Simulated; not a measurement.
# Mo8BaP4, r2SCAN: a self-consistent calculation at fixed positions

Program: an electronic-structure code (development build), plane waves with its own PAW datasets. The cell is a known structure type with other elements put in, at an estimated volume. It was generated, and needn't be a real material.

## Input

Lengths are in Å, energies in eV and positions fractional. Keys for the starting density, mixing and convergence are left out.

```yaml
crystal:
  lattice:
    - [0.0, 0.0, 4.029742]
    - [5.307502, -5.307502, 2.014871]
    - [5.307502, 5.307502, -2.014871]
  atoms:
    - { symbol: Mo, position: [0.3712, 0.6467, 0.3891] }
    - { symbol: Mo, position: [0.0179, 0.6109, 0.6467] }
    - { symbol: Mo, position: [0.6288, 0.3533, 0.6109] }
    - { symbol: Mo, position: [0.9821, 0.3891, 0.3533] }
    - { symbol: Mo, position: [0.672, 0.543, 0.887] }
    - { symbol: Mo, position: [0.215, 0.113, 0.543] }
    - { symbol: Mo, position: [0.328, 0.457, 0.113] }
    - { symbol: Mo, position: [0.785, 0.887, 0.457] }
    - { symbol: Ba, position: [0.0, 0.0, 0.0] }
    - { symbol: P, position: [0.4289, 0.8131, 0.6709] }
    - { symbol: P, position: [0.242, 0.3291, 0.8131] }
    - { symbol: P, position: [0.5711, 0.1869, 0.3291] }
    - { symbol: P, position: [0.758, 0.6709, 0.1869] }
kpoints:
  mp_grid: { grid: [5, 3, 3], shift: [0.5, 0.0, 0.0] }
magnetization:
  spin_polarized: false
scf:
  occupations: { method: fermi_dirac, width: 0.0982 }
  lower_state_search: "off"
hamiltonian:
  pseudopotentials: { kind: paw }
  xc: r2scan
basis:
  ecutwfc: 500
```

## Result

- Free energy: -48744.8342 eV per cell, -3749.6026 eV per atom (its zero depends on the PAW datasets)
- Energy extrapolated to zero smearing: -48744.6864 eV per cell
- Valence electrons: 142
- k-points at the start of the run: 23
- Spin: not polarised

Electrons near each atom are the smooth valence density's integral over a sphere (radii in Å: Mo 1.40, Ba 1.40, P 1.39). The spheres may overlap, only waves up to 11 Å⁻¹ are summed, and the values aren't ionic charges.

| Atom | Electrons |
|---|---|
| Mo 1 | 13.12 |
| Mo 2 | 13.12 |
| Mo 3 | 13.12 |
| Mo 4 | 13.12 |
| Mo 5 | 12.94 |
| Mo 6 | 12.94 |
| Mo 7 | 12.94 |
| Mo 8 | 12.94 |
| Ba 9 | 7.35 |
| P 10 | 5.08 |
| P 11 | 5.08 |
| P 12 | 5.08 |
| P 13 | 5.08 |

Long-wave Fourier components of the smooth valence density, as its integral over the cell times exp(-iG·r), in electrons:

| h k l | d, Å | Re | Im |
|---|---|---|---|
| 0 0 1 | 7.506 | -32.4 | 0.00 |
| 0 1 0 | 7.506 | -32.4 | 0.00 |
| 0 1 1 | 5.308 | -8.03 | 0.00 |
| 0 1 -1 | 5.308 | -8.03 | 0.00 |
| 1 0 0 | 3.767 | 1.33 | 0.00 |
| 1 0 -1 | 3.767 | 1.33 | 0.00 |
| 1 1 0 | 3.767 | 1.33 | 0.00 |
| 1 1 -1 | 3.767 | 1.33 | 0.00 |
| 0 0 2 | 3.753 | 15.5 | 0.00 |
| 0 2 0 | 3.753 | 15.5 | 0.00 |
| 0 1 2 | 3.357 | 7.99 | 0.00 |
| 0 1 -2 | 3.357 | 21.8 | 0.00 |
| 0 2 1 | 3.357 | 21.8 | 0.00 |
| 0 2 -1 | 3.357 | 7.99 | 0.00 |

This state isn't known to be the ground state.
